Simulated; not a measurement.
# I2Ba2H2, r2SCAN: a self-consistent calculation at fixed positions

Program: an electronic-structure code (development build), plane waves with its own PAW datasets. The cell is strained, with displaced atoms. It was generated, and needn't be a real material.

## Input

Lengths are in Å, energies in eV and positions fractional. Keys for the starting density, mixing and convergence are left out.

```yaml
crystal:
  lattice:
    - [4.724015, 0.126694, -0.008354]
    - [0.126694, 4.945579, 0.096785]
    - [-0.013733, 0.159091, 7.693717]
  atoms:
    - { symbol: I, position: [0.23471, 0.340688, 0.648354] }
    - { symbol: I, position: [0.747557, 0.789204, 0.31919] }
    - { symbol: Ba, position: [0.236251, 0.261005, 0.209379] }
    - { symbol: Ba, position: [0.691399, 0.749542, 0.800881] }
    - { symbol: H, position: [0.772881, 0.294279, 0.989861] }
    - { symbol: H, position: [0.225342, 0.736551, 0.982857] }
kpoints:
  mp_grid: { grid: [4, 4, 3], shift: [0.5, 0.5, 0.5] }
magnetization:
  spin_polarized: false
scf:
  occupations: { method: fermi_dirac }
  lower_state_search: "off"
hamiltonian:
  pseudopotentials: { kind: paw }
  xc: r2scan
basis:
  ecutwfc: 500
```

## Result

- Free energy: -27024.8820 eV per cell, -4504.1470 eV per atom (its zero depends on the PAW datasets)
- Energy extrapolated to zero smearing: -27024.8820 eV per cell
- Valence electrons: 56
- k-points at the start of the run: 24
- Spin: not polarised

Electrons near each atom are the smooth valence density's integral over a sphere (radii in Å: I 1.40, Ba 1.40, H 0.66). The spheres may overlap, only waves up to 11 Å⁻¹ are summed, and the values aren't ionic charges.

| Atom | Electrons |
|---|---|
| I 1 | 15.19 |
| I 2 | 15.18 |
| Ba 3 | 7.32 |
| Ba 4 | 7.33 |
| H 5 | 0.62 |
| H 6 | 0.62 |

Long-wave Fourier components of the smooth valence density, as its integral over the cell times exp(-iG·r), in electrons:

| h k l | d, Å | Re | Im |
|---|---|---|---|
| 0 0 1 | 7.689 | -9.10 | -1.57 |
| 0 1 0 | 4.937 | -4.93 | 1.82 |
| 1 0 0 | 4.719 | -0.26 | -0.33 |
| 0 1 1 | 4.233 | 11.9 | -6.54 |
| 0 1 -1 | 4.080 | -7.20 | 9.53 |
| 1 0 -1 | 4.031 | -12.6 | 3.45 |
| 1 0 1 | 4.013 | 11.0 | 1.35 |
| 0 0 2 | 3.845 | -17.7 | -1.49 |
| 1 1 0 | 3.505 | -28.1 | 6.06 |
| 1 -1 0 | 3.325 | 25.3 | 11.6 |
| 1 1 1 | 3.219 | 9.28 | -2.30 |
| 1 1 -1 | 3.159 | 10.1 | -6.75 |
| 0 1 2 | 3.095 | -20.2 | 3.69 |
| 1 -1 -1 | 3.087 | -5.49 | -1.67 |

This state isn't known to be the ground state.
